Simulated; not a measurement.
# Fe2Cu3O5Br2, PBE +U: a self-consistent calculation at fixed positions

Program: an electronic-structure code (development build), plane waves with its own PAW datasets. The cell is a known structure type with other elements put in, at an estimated volume. It was generated, and needn't be a real material.

## Input

Lengths are in Å, energies in eV and positions fractional. Keys for the starting density, mixing and convergence are left out.

```yaml
crystal:
  lattice:
    - [0.0, 3.66497866, 0.0]
    - [3.66497866, 0.0, 0.0]
    - [1.83248933, 1.83248933, -11.02248928]
  atoms:
    - { symbol: Fe, position: [0.42101, 0.42101, 0.15798] }
    - { symbol: Fe, position: [0.57899, 0.57899, 0.84202] }
    - { symbol: Cu, position: [0.0, 0.0, 0.0] }
    - { symbol: O, position: [0.5, 0.5, 0.0] }
    - { symbol: Br, position: [0.29498, 0.29498, 0.41004] }
    - { symbol: Br, position: [0.70502, 0.70502, 0.58996] }
    - { symbol: O, position: [0.0901, 0.5901, 0.8198] }
    - { symbol: O, position: [0.5901, 0.0901, 0.8198] }
    - { symbol: O, position: [0.9099, 0.4099, 0.1802] }
    - { symbol: O, position: [0.4099, 0.9099, 0.1802] }
    - { symbol: Cu, position: [0.15742, 0.15742, 0.68516] }
    - { symbol: Cu, position: [0.84258, 0.84258, 0.31484] }
kpoints:
  mp_grid: { grid: [5, 5, 2], shift: [0.0, 0.0, 0.0] }
magnetization:
  spin_polarized: true
scf:
  occupations: { method: fermi_dirac }
hamiltonian:
  pseudopotentials: { kind: paw }
  xc: pbe
  hubbard:
    projectors: all-electron-ortho-atomic
    sites:
      - { species: Cu, l: d, u_eff: 1.29 }
      - { species: Fe, l: d, u_eff: 3.83 }
basis:
  ecutwfc: 420
```

## Result

- Free energy: -37226.6068 eV per cell, -3102.2172 eV per atom (its zero depends on the PAW datasets)
- Energy extrapolated to zero smearing: -37226.4458 eV per cell
- Valence electrons: 133
- k-points at the start of the run: 26 (the crystal's symmetry wasn't imposed)
- Spin: collinear
- Total spin moment of the cell: about 0.0 μB

Electrons near each atom are the smooth valence density's integral over a sphere (radii in Å: Fe 1.40, Cu 1.40, O 0.95, Br 1.40). The spheres may overlap, only waves up to 11 Å⁻¹ are summed, and the values aren't ionic charges. The spin moments are the program's own, from other spheres that don't overlap.

| Atom | Electrons | Spin moment, μB |
|---|---|---|
| Fe 1 | 17.26 | -3.12 |
| Fe 2 | 17.26 | 3.12 |
| Cu 3 | 17.89 | 0.00 |
| O 4 | 5.81 | 0.00 |
| Br 5 | 6.06 | 0.00 |
| Br 6 | 6.06 | 0.00 |
| O 7 | 5.68 | 0.11 |
| O 8 | 5.68 | 0.11 |
| O 9 | 5.68 | -0.11 |
| O 10 | 5.68 | -0.11 |
| Cu 11 | 18.14 | 0.10 |
| Cu 12 | 18.14 | -0.10 |

Long-wave Fourier components of the smooth valence density, as its integral over the cell times exp(-iG·r), in electrons:

| h k l | d, Å | Re | Im |
|---|---|---|---|
| 0 0 1 | 11.023 | 25.5 | 0.00 |
| 0 0 2 | 5.511 | -21.8 | 0.00 |
| 0 0 3 | 3.674 | 7.72 | 0.00 |
| 0 1 0 | 3.615 | 4.25 | 0.00 |
| 0 1 1 | 3.615 | 4.25 | 0.00 |
| 1 0 0 | 3.615 | 4.25 | 0.00 |
| 1 0 1 | 3.615 | 4.25 | 0.00 |
| 0 1 2 | 3.280 | -16.3 | 0.00 |
| 0 1 -1 | 3.280 | -16.3 | 0.00 |
| 1 0 2 | 3.280 | -16.3 | 0.00 |
| 1 0 -1 | 3.280 | -16.3 | 0.00 |
| 0 1 3 | 2.818 | 28.4 | 0.00 |
| 0 1 -2 | 2.818 | 28.4 | 0.00 |
| 1 0 3 | 2.818 | 28.4 | 0.00 |

This state isn't known to be the ground state.
